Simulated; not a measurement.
# Ag2Ho2, PBE: a self-consistent calculation at fixed positions

Program: an electronic-structure code (development build), plane waves with its own PAW datasets. The cell matches entry 1509379 of the Crystallography Open Database, at 1.048 times its volume per atom.

## Input

Lengths are in Å, energies in eV and positions fractional. Keys for the starting density, mixing and convergence are left out.

```yaml
crystal:
  lattice:
    - [3.64184743, 3.64184743, 0.0]
    - [0.0, 3.64184743, 3.64184743]
    - [3.64184743, 0.0, 3.64184743]
  atoms:
    - { symbol: Ag, position: [0.0, 0.0, 0.0] }
    - { symbol: Ag, position: [0.5, 0.5, 0.5] }
    - { symbol: Ho, position: [0.25, 0.25, 0.25], spin: 4.0 }
    - { symbol: Ho, position: [0.75, 0.75, 0.75], spin: -4.0 }
kpoints:
  mp_grid: { grid: [4, 4, 4], shift: [0.0, 0.0, 0.0] }
magnetization:
  spin_polarized: true
scf:
  occupations: { method: tetrahedron }
hamiltonian:
  pseudopotentials: { kind: paw }
  xc: pbe
basis:
  ecutwfc: 420
```

## Result

- Free energy: -37821.2401 eV per cell, -9455.3100 eV per atom (its zero depends on the PAW datasets)
- Valence electrons: 80
- k-points at the start of the run: 36 (the crystal's symmetry wasn't imposed)
- Spin: collinear
- Total spin moment of the cell: about 0.0 μB

Electrons near each atom are the smooth valence density's integral over a sphere (radii in Å: Ag 1.40, Ho 1.40). The spheres may overlap, only waves up to 11 Å⁻¹ are summed, and the values aren't ionic charges. The spin moments are the program's own, from other spheres that don't overlap.

| Atom | Electrons | Spin moment, μB |
|---|---|---|
| Ag 1 | 18.13 | 0.00 |
| Ag 2 | 18.13 | 0.00 |
| Ho 3 | 18.84 | 3.50 |
| Ho 4 | 18.84 | -3.50 |

Long-wave Fourier components of the smooth valence density, as its integral over the cell times exp(-iG·r), in electrons:

| h k l | d, Å | Re | Im |
|---|---|---|---|
| 0 1 1 | 3.642 | -1.76 | 0.00 |
| 1 0 1 | 3.642 | -1.76 | 0.00 |
| 1 1 0 | 3.642 | -1.76 | 0.00 |
| 0 1 -1 | 2.575 | 46.3 | 0.00 |
| 1 0 -1 | 2.575 | 46.3 | 0.00 |
| 1 1 2 | 2.575 | 46.3 | 0.00 |
| 1 2 1 | 2.575 | 46.3 | 0.00 |
| 1 -1 0 | 2.575 | 46.3 | 0.00 |
| 2 1 1 | 2.575 | 46.3 | 0.00 |
| 0 0 2 | 2.103 | -2.39 | 0.00 |
| 0 2 0 | 2.103 | -2.39 | 0.00 |
| 2 0 0 | 2.103 | -2.39 | 0.00 |
| 2 2 2 | 2.103 | -2.39 | 0.00 |
| 0 2 2 | 1.821 | 31.1 | 0.00 |

This state isn't known to be the ground state. An open f shell has many self-consistent states, and a run often ends in a higher one.
